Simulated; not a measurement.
# Hg3Sr3O6, a composed functional: a self-consistent calculation at fixed positions

Program: an electronic-structure code (development build), plane waves with its own PAW datasets. The cell is strained, with displaced atoms. It was generated, and needn't be a real material. It carries a charge of +2 e.

## Input

Lengths are in Å, energies in eV and positions fractional. Keys for the starting density, mixing and convergence are left out.

```yaml
crystal:
  lattice:
    - [4.009083, -0.109945, -0.088383]
    - [-2.099757, 3.269784, 0.031728]
    - [-0.437881, -0.071299, 19.57965]
  atoms:
    - { symbol: Hg, position: [0.391972, 0.035682, 0.664257] }
    - { symbol: Hg, position: [0.980712, 0.331862, 0.338153] }
    - { symbol: Hg, position: [0.613931, 0.560155, 0.996305] }
    - { symbol: Sr, position: [0.389504, 0.005866, 0.178276] }
    - { symbol: Sr, position: [0.017745, 0.380055, 0.834203] }
    - { symbol: Sr, position: [0.633772, 0.625895, 0.493599] }
    - { symbol: O, position: [0.618944, 0.641536, 0.106797] }
    - { symbol: O, position: [0.38658, 0.026967, 0.769184] }
    - { symbol: O, position: [0.0532, 0.402951, 0.430471] }
    - { symbol: O, position: [0.614851, 0.630135, 0.900689] }
    - { symbol: O, position: [0.978712, 0.350168, 0.224454] }
    - { symbol: O, position: [0.370154, 0.987166, 0.564627] }
kpoints:
  mp_grid: { grid: [5, 6, 1], shift: [0.5, 0.0, 0.5] }
magnetization:
  spin_polarized: false
scf:
  occupations: { method: fermi_dirac }
  lower_state_search: "off"
hamiltonian:
  pseudopotentials: { kind: paw }
  xc: { exchange: pbe, correlation: vwn5 }
total_charge: 2
basis:
  ecutwfc: 420
```

## Result

- Free energy: -55958.8023 eV per cell, -4663.2335 eV per atom (its zero depends on the PAW datasets)
- Energy extrapolated to zero smearing: -55958.6001 eV per cell
- Valence electrons: 124
- k-points at the start of the run: 16
- Spin: not polarised

Electrons near each atom are the smooth valence density's integral over a sphere (radii in Å: Hg 1.40, Sr 1.40, O 0.95). The spheres may overlap, only waves up to 11 Å⁻¹ are summed, and the values aren't ionic charges.

| Atom | Electrons |
|---|---|
| Hg 1 | 18.64 |
| Hg 2 | 18.80 |
| Hg 3 | 18.65 |
| Sr 4 | 8.20 |
| Sr 5 | 8.05 |
| Sr 6 | 8.04 |
| O 7 | 5.43 |
| O 8 | 5.55 |
| O 9 | 5.73 |
| O 10 | 5.64 |
| O 11 | 5.58 |
| O 12 | 5.57 |

Long-wave Fourier components of the smooth valence density, as the integral over the cell of the density times exp(-iG·r), in electrons:

| h k l | d, Å | Re | Im |
|---|---|---|---|
| 0 0 1 | 19.565 | -1.04 | -0.50 |
| 0 0 2 | 9.782 | 0.16 | 2.24 |
| 0 0 3 | 6.521 | 16.7 | 1.20 |
| 0 0 4 | 4.891 | -2.17 | 5.64 |
| 0 0 5 | 3.913 | 6.33 | 1.71 |
| 1 -1 0 | 3.487 | -9.27 | -2.46 |
| 1 -1 -1 | 3.453 | 3.11 | -3.88 |
| 1 -1 1 | 3.413 | 47.4 | -3.38 |
| 1 -1 -2 | 3.320 | 61.9 | -5.39 |
| 1 0 0 | 3.312 | -14.2 | 0.80 |
| 1 0 -1 | 3.288 | -24.3 | 39.6 |
| 0 0 6 | 3.261 | 33.3 | -1.01 |
| 1 -1 2 | 3.250 | 5.67 | -1.40 |
| 1 0 1 | 3.243 | -3.18 | -7.62 |

This state isn't known to be the ground state.
